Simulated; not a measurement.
# Pt4U2, r2SCAN +U: a self-consistent calculation at fixed positions

Program: an electronic-structure code (development build), plane waves with its own PAW datasets. The cell matches entry 2310212 of the Crystallography Open Database, at 1.044 times its volume per atom.

## Input

Lengths are in Å, energies in eV and positions fractional. Keys for the starting density, mixing and convergence are left out.

```yaml
crystal:
  lattice:
    - [-5.68052986, 0.0, 0.0]
    - [0.0, -4.90960081, 2.08962348]
    - [0.0, 4.90960081, 2.08962348]
  atoms:
    - { symbol: Pt, position: [0.75, 0.62, 0.38] }
    - { symbol: Pt, position: [0.25, 0.38, 0.62] }
    - { symbol: Pt, position: [0.0, 0.0, 0.0] }
    - { symbol: Pt, position: [0.5, 0.0, 0.0] }
    - { symbol: U, position: [0.75, 0.33, 0.67], spin: 2.0 }
    - { symbol: U, position: [0.25, 0.67, 0.33], spin: -2.0 }
kpoints:
  mp_grid: { grid: [3, 5, 5], shift: [0.0, 0.5, 0.5] }
magnetization:
  spin_polarized: true
scf:
  occupations: { method: fermi_dirac }
hamiltonian:
  pseudopotentials: { kind: paw }
  xc: r2scan
  hubbard:
    projectors: all-electron-ortho-atomic
    sites: [{ species: U, l: f, u_eff: 4.19 }]
basis:
  ecutwfc: 500
```

## Result

- Free energy: -78347.7960 eV per cell, -13057.9660 eV per atom (its zero depends on the PAW datasets)
- Energy extrapolated to zero smearing: -78347.7476 eV per cell
- Valence electrons: 100
- k-points at the start of the run: 38 (the crystal's symmetry wasn't imposed)
- Spin: collinear
- Total spin moment of the cell: about 0.0 μB

Electrons near each atom are the smooth valence density's integral over a sphere (radii in Å: Pt 1.40, U 1.40). The spheres may overlap, only waves up to 11 Å⁻¹ are summed, and the values aren't ionic charges. The spin moments are the program's own, from other spheres that don't overlap.

| Atom | Electrons | Spin moment, μB |
|---|---|---|
| Pt 1 | 17.29 | -0.01 |
| Pt 2 | 17.29 | 0.01 |
| Pt 3 | 17.14 | 0.00 |
| Pt 4 | 17.14 | 0.00 |
| U 5 | 11.07 | 2.60 |
| U 6 | 11.07 | -2.60 |

Long-wave Fourier components of the smooth valence density, as the integral over the cell of the density times exp(-iG·r), in electrons:

| h k l | d, Å | Re | Im |
|---|---|---|---|
| 0 1 -1 | 4.910 | 21.1 | 0.00 |
| 0 0 1 | 3.845 | -0.34 | 0.00 |
| 0 1 0 | 3.845 | -0.34 | 0.00 |
| 1 1 -1 | 3.715 | 13.1 | 0.00 |
| 1 -1 1 | 3.715 | -13.1 | 0.00 |
| 1 0 1 | 3.184 | 5.04 | 0.00 |
| 1 0 -1 | 3.184 | -5.04 | 0.00 |
| 1 1 0 | 3.184 | -5.04 | 0.00 |
| 1 -1 0 | 3.184 | 5.04 | 0.00 |
| 2 0 0 | 2.840 | -10.2 | 0.00 |
| 0 1 -2 | 2.577 | 38.9 | 0.00 |
| 0 2 -1 | 2.577 | 38.9 | 0.00 |
| 2 1 -1 | 2.458 | 20.6 | 0.00 |
| 2 -1 1 | 2.458 | 20.6 | 0.00 |

This state isn't known to be the ground state. An open f shell has many self-consistent states, and a run often ends in a higher one.
